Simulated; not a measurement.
# CoS4Mo2Rh3Cr3Ge3, a composed functional: a self-consistent calculation at fixed positions

Program: an electronic-structure code (development build), plane waves with its own PAW datasets. The cell is a stack of two films. It was generated, and needn't be a real material.

## Input

Lengths are in Å, energies in eV and positions fractional. Keys for the starting density, mixing and convergence are left out.

```yaml
crystal:
  lattice:
    - [6.531481, -0.001302, 0.004644]
    - [-0.400032, -3.417108, 0.023941]
    - [0.007775, -0.077335, 10.882623]
  atoms:
    - { symbol: Co, position: [0.186613, 0.211332, 0.247673] }
    - { symbol: S, position: [0.036571, 0.506826, 0.357904] }
    - { symbol: S, position: [0.330201, 0.670788, 0.07443] }
    - { symbol: S, position: [0.482382, 0.314483, 0.324871] }
    - { symbol: S, position: [0.863608, 0.009309, 0.119362] }
    - { symbol: Mo, position: [0.576911, 0.375808, 0.149593] }
    - { symbol: Mo, position: [0.724931, 0.033661, 0.308248] }
    - { symbol: Rh, position: [0.814785, 0.117888, 0.751651] }
    - { symbol: Rh, position: [0.395113, 0.024913, 0.588134] }
    - { symbol: Rh, position: [0.392839, 0.093756, 0.850648] }
    - { symbol: Cr, position: [0.157238, 0.508996, 0.726893] }
    - { symbol: Cr, position: [0.738336, 0.531525, 0.96412] }
    - { symbol: Cr, position: [0.735629, 0.624978, 0.515405] }
    - { symbol: Ge, position: [0.541437, 0.530561, 0.739381] }
    - { symbol: Ge, position: [0.038902, 0.03453, 0.568675] }
    - { symbol: Ge, position: [0.973834, 0.977311, 0.924219] }
kpoints:
  mp_grid: { grid: [3, 5, 2], shift: [0.5, 0.5, 0.5] }
magnetization:
  spin_polarized: false
scf:
  occupations: { method: fermi_dirac }
  lower_state_search: "off"
hamiltonian:
  pseudopotentials: { kind: paw }
  xc:
    exchange: { pbe: { weight: 1.0, kappa: 0.855, mu: 0.2216 } }
    correlation: pbe
basis:
  ecutwfc: 420
```

## Result

- Free energy: -60888.8777 eV per cell, -3805.5549 eV per atom (its zero depends on the PAW datasets)
- Energy extrapolated to zero smearing: -60888.5509 eV per cell
- Valence electrons: 204
- k-points at the start of the run: 15
- Spin: not polarised

Electrons near each atom are the smooth valence density's integral over a sphere (radii in Å: Co 1.39, S 1.32, Mo 1.40, Rh 1.40, Cr 1.40, Ge 1.40). The spheres may overlap, only waves up to 11 Å⁻¹ are summed, and the values aren't ionic charges.

| Atom | Electrons |
|---|---|
| Co 1 | 17.25 |
| S 2 | 5.71 |
| S 3 | 5.48 |
| S 4 | 6.65 |
| S 5 | 5.80 |
| Mo 6 | 13.80 |
| Mo 7 | 13.61 |
| Rh 8 | 16.62 |
| Rh 9 | 16.29 |
| Rh 10 | 16.55 |
| Cr 11 | 13.46 |
| Cr 12 | 13.94 |
| Cr 13 | 13.23 |
| Ge 14 | 13.97 |
| Ge 15 | 13.29 |
| Ge 16 | 13.68 |

Long-wave Fourier components of the smooth valence density, as its integral over the cell times exp(-iG·r), in electrons:

| h k l | d, Å | Re | Im |
|---|---|---|---|
| 0 0 1 | 10.882 | -1.11 | 25.7 |
| 1 0 0 | 6.487 | -6.28 | 12.8 |
| 1 0 1 | 5.580 | -0.65 | 5.70 |
| 1 0 -1 | 5.565 | -4.76 | 7.61 |
| 0 0 2 | 5.441 | -26.3 | -4.10 |
| 1 0 2 | 4.175 | -0.55 | 22.8 |
| 1 0 -2 | 4.162 | 18.4 | 9.30 |
| 0 0 3 | 3.627 | -3.92 | 22.5 |
| 0 1 0 | 3.417 | 15.8 | -26.7 |
| 0 1 1 | 3.273 | -17.8 | 0.31 |
| 0 1 -1 | 3.247 | 2.27 | -8.29 |
| 2 0 0 | 3.244 | -7.57 | -2.42 |
| 1 -1 0 | 3.179 | 30.5 | -12.3 |
| 1 0 3 | 3.170 | 25.3 | 15.2 |

This state isn't known to be the ground state.
